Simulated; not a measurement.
# BaAlGeH, a composed functional: a self-consistent calculation at fixed positions

Program: an electronic-structure code (development build), plane waves with its own PAW datasets. The cell is a slab in vacuum. It was generated, and needn't be a real material.

## Input

Lengths are in Å, energies in eV and positions fractional. Keys for the starting density, mixing and convergence are left out.

```yaml
crystal:
  lattice:
    - [4.470691, 0.0, 0.0]
    - [2.186598, -6.472893, 0.0]
    - [0.0, 0.0, 14.884056]
  atoms:
    - { symbol: Ba, position: [0.028289, 0.036433, 0.017322] }
    - { symbol: Al, position: [0.775264, 0.560881, 0.062917] }
    - { symbol: Ge, position: [0.654701, 0.860089, 0.186559] }
    - { symbol: H, position: [0.834774, 0.389316, 0.122343] }
kpoints:
  mp_grid: { grid: [4, 3, 1], shift: [0.0, 0.0, 0.0] }
magnetization:
  spin_polarized: false
scf:
  occupations: { method: fermi_dirac, width: 0.1297 }
  lower_state_search: "off"
hamiltonian:
  pseudopotentials: { kind: paw }
  xc: { exchange: { pbe: 0.25, b88: 0.75 }, correlation: pbesol }
basis:
  ecutwfc: 420
```

## Result

- Free energy: -10841.4620 eV per cell, -2710.3655 eV per atom (its zero depends on the PAW datasets)
- Energy extrapolated to zero smearing: -10841.3315 eV per cell
- Valence electrons: 28
- k-points at the start of the run: 7
- Spin: not polarised

Electrons near each atom are the smooth valence density's integral over a sphere (radii in Å: Ba 1.40, Al 1.40, Ge 1.40, H 0.66). The spheres may overlap, only waves up to 11 Å⁻¹ are summed, and the values aren't ionic charges.

| Atom | Electrons |
|---|---|
| Ba 1 | 7.32 |
| Al 2 | 2.13 |
| Ge 3 | 12.52 |
| H 4 | 0.76 |

Long-wave Fourier components of the smooth valence density, as the integral over the cell of the density times exp(-iG·r), in electrons:

| h k l | d, Å | Re | Im |
|---|---|---|---|
| 0 0 1 | 14.884 | 18.0 | -15.6 |
| 0 0 2 | 7.442 | 0.38 | -13.8 |
| 0 1 0 | 6.473 | 12.5 | 8.32 |
| 0 1 1 | 5.936 | 16.2 | -4.56 |
| 0 1 -1 | 5.936 | -0.85 | 9.48 |
| 0 0 3 | 4.961 | -5.09 | 0.08 |
| 0 1 2 | 4.884 | 5.68 | -12.5 |
| 0 1 -2 | 4.884 | -6.55 | -2.05 |
| 1 0 0 | 4.236 | -0.40 | 10.5 |
| 1 1 0 | 4.216 | -6.84 | -3.06 |
| 1 0 1 | 4.074 | 12.5 | 9.23 |
| 1 0 -1 | 4.074 | -6.20 | -0.46 |
| 1 1 1 | 4.056 | -0.31 | 6.55 |
| 1 1 -1 | 4.056 | 0.12 | -13.0 |

This state isn't known to be the ground state.
